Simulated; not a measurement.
# Sr2Ni2O6, r2SCAN: a self-consistent calculation at fixed positions

Program: an electronic-structure code (development build), plane waves with its own PAW datasets. The cell is a known structure type with other elements put in, at an estimated volume. It was generated, and needn't be a real material.

## Input

Lengths are in Å, energies in eV and positions fractional. Keys for the starting density, mixing and convergence are left out.

```yaml
crystal:
  lattice:
    - [7.73745889, 0.0, 0.0]
    - [0.0, 3.86872944, 0.0]
    - [0.0, 0.0, 3.86872944]
  atoms:
    - { symbol: Sr, position: [0.25, 0.5, 0.5] }
    - { symbol: Sr, position: [0.75, 0.5, 0.5] }
    - { symbol: Ni, position: [0.0, 0.0, 0.0] }
    - { symbol: Ni, position: [0.5, 0.0, 0.0] }
    - { symbol: O, position: [0.0, 0.0, 0.5] }
    - { symbol: O, position: [0.5, 0.0, 0.5] }
    - { symbol: O, position: [0.25, 0.0, 0.0] }
    - { symbol: O, position: [0.75, 0.0, 0.0] }
    - { symbol: O, position: [0.0, 0.5, 0.0] }
    - { symbol: O, position: [0.5, 0.5, 0.0] }
kpoints:
  mp_grid: { grid: [3, 5, 5], shift: [0.0, 0.5, 0.5] }
magnetization:
  spin_polarized: true
scf:
  occupations: { method: fermi_dirac }
hamiltonian:
  pseudopotentials: { kind: paw }
  xc: r2scan
basis:
  ecutwfc: 500
```

## Result

- Free energy: -22214.1232 eV per cell, -2221.4123 eV per atom (its zero depends on the PAW datasets)
- Energy extrapolated to zero smearing: -22213.9909 eV per cell
- Valence electrons: 92
- k-points at the start of the run: 12
- Spin: collinear
- Total spin moment of the cell: about 2.9 μB

Electrons near each atom are the smooth valence density's integral over a sphere (radii in Å: Sr 1.40, Ni 1.38, O 0.95). The spheres may overlap, only waves up to 11 Å⁻¹ are summed, and the values aren't ionic charges. The spin moments are the program's own, from other spheres that don't overlap.

| Atom | Electrons | Spin moment, μB |
|---|---|---|
| Sr 1 | 7.98 | 0.00 |
| Sr 2 | 7.98 | 0.00 |
| Ni 3 | 18.38 | 0.99 |
| Ni 4 | 18.38 | 0.99 |
| O 5 | 5.64 | 0.15 |
| O 6 | 5.64 | 0.15 |
| O 7 | 5.64 | 0.09 |
| O 8 | 5.64 | 0.09 |
| O 9 | 5.64 | 0.15 |
| O 10 | 5.64 | 0.15 |

Long-wave Fourier components of the smooth valence density, as its integral over the cell times exp(-iG·r), in electrons:

| h k l | d, Å | Re | Im |
|---|---|---|---|
| 2 0 0 | 3.869 | 27.6 | 0.00 |
| 0 0 1 | 3.869 | 27.6 | 0.00 |
| 0 1 0 | 3.869 | 27.6 | 0.00 |
| 2 0 1 | 2.736 | 25.3 | 0.00 |
| 2 0 -1 | 2.736 | 25.3 | 0.00 |
| 2 1 0 | 2.736 | 25.3 | 0.00 |
| 2 -1 0 | 2.736 | 25.3 | 0.00 |
| 0 1 1 | 2.736 | 25.3 | 0.00 |
| 0 1 -1 | 2.736 | 25.3 | 0.00 |
| 2 1 1 | 2.234 | -4.04 | 0.00 |
| 2 1 -1 | 2.234 | -4.04 | 0.00 |
| 2 -1 1 | 2.234 | -4.04 | 0.00 |
| 2 -1 -1 | 2.234 | -4.04 | 0.00 |
| 4 0 0 | 1.934 | 41.6 | 0.00 |

A later search on this cell and these settings reached a state 2.1 meV per atom lower, so the state above isn't the ground state.
